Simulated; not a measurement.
# Au3In3La3, r2SCAN: a self-consistent calculation at fixed positions

Program: an electronic-structure code (development build), plane waves with its own PAW datasets. The cell is strained, with displaced atoms. It was generated, and needn't be a real material.

## Input

Lengths are in Å, energies in eV and positions fractional. Keys for the starting density, mixing and convergence are left out.

```yaml
crystal:
  lattice:
    - [7.690024, 0.001042, 0.000424]
    - [-3.84411, 6.661188, 0.004254]
    - [0.000237, 0.00288, 4.297618]
  atoms:
    - { symbol: Au, position: [0.015042, 0.034239, 0.512454] }
    - { symbol: In, position: [0.225992, 0.980633, 0.030627] }
    - { symbol: In, position: [0.735276, 0.737935, 0.956467] }
    - { symbol: In, position: [0.952463, 0.224333, 0.010315] }
    - { symbol: Au, position: [0.356744, 0.650658, 0.067031] }
    - { symbol: Au, position: [0.629704, 0.34328, 0.994405] }
    - { symbol: La, position: [0.592563, 0.992697, 0.462024] }
    - { symbol: La, position: [0.43583, 0.414798, 0.525115] }
    - { symbol: La, position: [0.986538, 0.594605, 0.537864] }
kpoints:
  mp_grid: { grid: [3, 3, 4], shift: [0.0, 0.0, 0.0] }
magnetization:
  spin_polarized: false
scf:
  occupations: { method: fermi_dirac }
  lower_state_search: "off"
hamiltonian:
  pseudopotentials: { kind: paw }
  xc: r2scan
basis:
  ecutwfc: 500
```

## Result

- Free energy: -75126.0574 eV per cell, -8347.3397 eV per atom (its zero depends on the PAW datasets)
- Energy extrapolated to zero smearing: -75125.9623 eV per cell
- Valence electrons: 129
- k-points at the start of the run: 19
- Spin: not polarised

Electrons near each atom are the smooth valence density's integral over a sphere (radii in Å: Au 1.40, In 1.40, La 1.40). The spheres may overlap, only waves up to 11 Å⁻¹ are summed, and the values aren't ionic charges.

| Atom | Electrons |
|---|---|
| Au 1 | 18.00 |
| In 2 | 11.54 |
| In 3 | 11.67 |
| In 4 | 11.57 |
| Au 5 | 17.99 |
| Au 6 | 18.08 |
| La 7 | 8.25 |
| La 8 | 8.35 |
| La 9 | 8.19 |

Long-wave Fourier components of the smooth valence density, as its integral over the cell times exp(-iG·r), in electrons:

| h k l | d, Å | Re | Im |
|---|---|---|---|
| 0 1 0 | 6.662 | 3.60 | -1.70 |
| 1 0 0 | 6.661 | -0.34 | 2.96 |
| 1 -1 0 | 6.660 | 13.5 | 0.47 |
| 0 0 1 | 4.298 | 23.6 | -3.30 |
| 1 1 0 | 3.846 | 32.4 | -10.8 |
| 1 -2 0 | 3.845 | 21.8 | -0.80 |
| 2 -1 0 | 3.845 | 17.7 | 7.03 |
| 0 1 1 | 3.614 | -12.8 | 1.12 |
| 1 0 1 | 3.612 | -25.2 | 7.38 |
| 1 -1 -1 | 3.612 | -15.7 | -7.59 |
| 1 -1 1 | 3.610 | -3.33 | 3.93 |
| 1 0 -1 | 3.610 | -10.0 | -1.98 |
| 0 1 -1 | 3.609 | -17.2 | 2.97 |
| 0 2 0 | 3.331 | 3.19 | -7.31 |

This state isn't known to be the ground state.
